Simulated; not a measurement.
# Cu6Sb2Se8Sr4Zn2Mo2O12, PBE: a self-consistent calculation at fixed positions

Program: an electronic-structure code (development build), plane waves with its own PAW datasets. The cell is a stack of two films. It was generated, and needn't be a real material.

## Input

Lengths are in Å, energies in eV and positions fractional. Keys for the starting density, mixing and convergence are left out.

```yaml
crystal:
  lattice:
    - [5.735287, -0.021742, 0.003818]
    - [-0.021742, 5.730073, 0.004777]
    - [0.013255, 0.016584, 19.889877]
  atoms:
    - { symbol: Cu, position: [0.250628, 0.348522, 0.045278] }
    - { symbol: Cu, position: [0.725352, 0.899779, 0.328522] }
    - { symbol: Sb, position: [0.728677, 0.86995, 0.03704] }
    - { symbol: Sb, position: [0.195449, 0.38837, 0.333729] }
    - { symbol: Se, position: [0.482146, 0.608294, 0.126093] }
    - { symbol: Se, position: [0.929725, 0.112836, 0.404831] }
    - { symbol: Se, position: [0.492542, 0.110639, 0.244131] }
    - { symbol: Se, position: [0.008897, 0.627341, 0.540474] }
    - { symbol: Se, position: [0.991113, 0.147481, 0.119283] }
    - { symbol: Se, position: [0.497669, 0.624023, 0.408801] }
    - { symbol: Se, position: [0.977302, 0.622165, 0.252892] }
    - { symbol: Se, position: [0.472492, 0.147008, 0.547915] }
    - { symbol: Cu, position: [0.716598, 0.36375, 0.185545] }
    - { symbol: Cu, position: [0.24137, 0.906927, 0.48078] }
    - { symbol: Cu, position: [0.236091, 0.886699, 0.180211] }
    - { symbol: Cu, position: [0.718538, 0.365659, 0.481598] }
    - { symbol: Sr, position: [0.042051, 0.76873, 0.73808] }
    - { symbol: Sr, position: [0.54394, 0.318608, 0.943986] }
    - { symbol: Sr, position: [0.52201, 0.274814, 0.732411] }
    - { symbol: Sr, position: [0.045672, 0.799171, 0.936395] }
    - { symbol: Zn, position: [0.537677, 0.781586, 0.636271] }
    - { symbol: Zn, position: [0.04823, 0.269242, 0.830855] }
    - { symbol: Mo, position: [0.041051, 0.308014, 0.637379] }
    - { symbol: Mo, position: [0.55751, 0.78853, 0.837523] }
    - { symbol: O, position: [0.040085, 0.277419, 0.733896] }
    - { symbol: O, position: [0.572118, 0.801361, 0.928533] }
    - { symbol: O, position: [0.531755, 0.784207, 0.737253] }
    - { symbol: O, position: [0.04824, 0.278846, 0.94825] }
    - { symbol: O, position: [0.735983, 0.483834, 0.629465] }
    - { symbol: O, position: [0.300532, 0.985493, 0.843417] }
    - { symbol: O, position: [0.250343, 0.585225, 0.635635] }
    - { symbol: O, position: [0.769612, 0.05125, 0.847879] }
    - { symbol: O, position: [0.325519, 0.076485, 0.640646] }
    - { symbol: O, position: [0.834824, 0.539757, 0.836271] }
    - { symbol: O, position: [0.832011, 0.990884, 0.633587] }
    - { symbol: O, position: [0.32185, 0.524741, 0.838203] }
kpoints:
  mp_grid: { grid: [3, 3, 1], shift: [0.0, 0.0, 0.0] }
magnetization:
  spin_polarized: false
scf:
  occupations: { method: fermi_dirac }
  lower_state_search: "off"
hamiltonian:
  pseudopotentials: { kind: paw }
  xc: pbe
basis:
  ecutwfc: 420
```

## Result

- Free energy: -134015.2136 eV per cell, -3722.6448 eV per atom (its zero depends on the PAW datasets)
- Energy extrapolated to zero smearing: -134014.9875 eV per cell
- Valence electrons: 436
- k-points at the start of the run: 5
- Spin: not polarised

Electrons near each atom are the smooth valence density's integral over a sphere (radii in Å: Cu 1.40, Sb 1.40, Se 1.40, Sr 1.40, Zn 1.40, Mo 1.40, O 0.95). The spheres may overlap, only waves up to 11 Å⁻¹ are summed, and the values aren't ionic charges.

| Atom | Electrons |
|---|---|
| Cu 1 | 18.37 |
| Cu 2 | 18.50 |
| Sb 3 | 13.09 |
| Sb 4 | 13.06 |
| Se 5 | 15.07 |
| Se 6 | 15.10 |
| Se 7 | 15.10 |
| Se 8 | 14.91 |
| Se 9 | 15.09 |
| Se 10 | 14.98 |
| Se 11 | 15.09 |
| Se 12 | 15.04 |
| Cu 13 | 18.79 |
| Cu 14 | 18.48 |
| Cu 15 | 18.60 |
| Cu 16 | 18.58 |
| Sr 17 | 8.00 |
| Sr 18 | 8.04 |
| Sr 19 | 8.01 |
| Sr 20 | 8.08 |
| Zn 21 | 11.63 |
| Zn 22 | 11.67 |
| Mo 23 | 12.85 |
| Mo 24 | 13.57 |
| O 25 | 5.71 |
| O 26 | 5.76 |
| O 27 | 5.68 |
| O 28 | 5.46 |
| O 29 | 5.59 |
| O 30 | 5.72 |
| O 31 | 5.65 |
| O 32 | 5.69 |
| O 33 | 5.65 |
| O 34 | 5.64 |
| O 35 | 5.54 |
| O 36 | 5.65 |

Long-wave Fourier components of the smooth valence density, as its integral over the cell times exp(-iG·r), in electrons:

| h k l | d, Å | Re | Im |
|---|---|---|---|
| 0 0 1 | 19.890 | -20.0 | -17.1 |
| 0 0 2 | 9.945 | -5.29 | -16.3 |
| 0 0 3 | 6.630 | -37.9 | 5.79 |
| 1 0 0 | 5.735 | -6.60 | 2.93 |
| 0 1 0 | 5.730 | 4.67 | -8.74 |
| 1 0 1 | 5.513 | 7.87 | -7.32 |
| 1 0 -1 | 5.509 | -9.35 | -9.34 |
| 0 1 1 | 5.508 | -6.04 | -8.52 |
| 0 1 -1 | 5.504 | 0.79 | 0.73 |
| 0 0 4 | 4.973 | -20.9 | 4.00 |
| 1 0 2 | 4.971 | -20.0 | -4.71 |
| 0 1 2 | 4.968 | -17.8 | 0.27 |
| 1 0 -2 | 4.965 | 17.5 | -10.8 |
| 0 1 -2 | 4.961 | 10.3 | -19.7 |

This state isn't known to be the ground state.
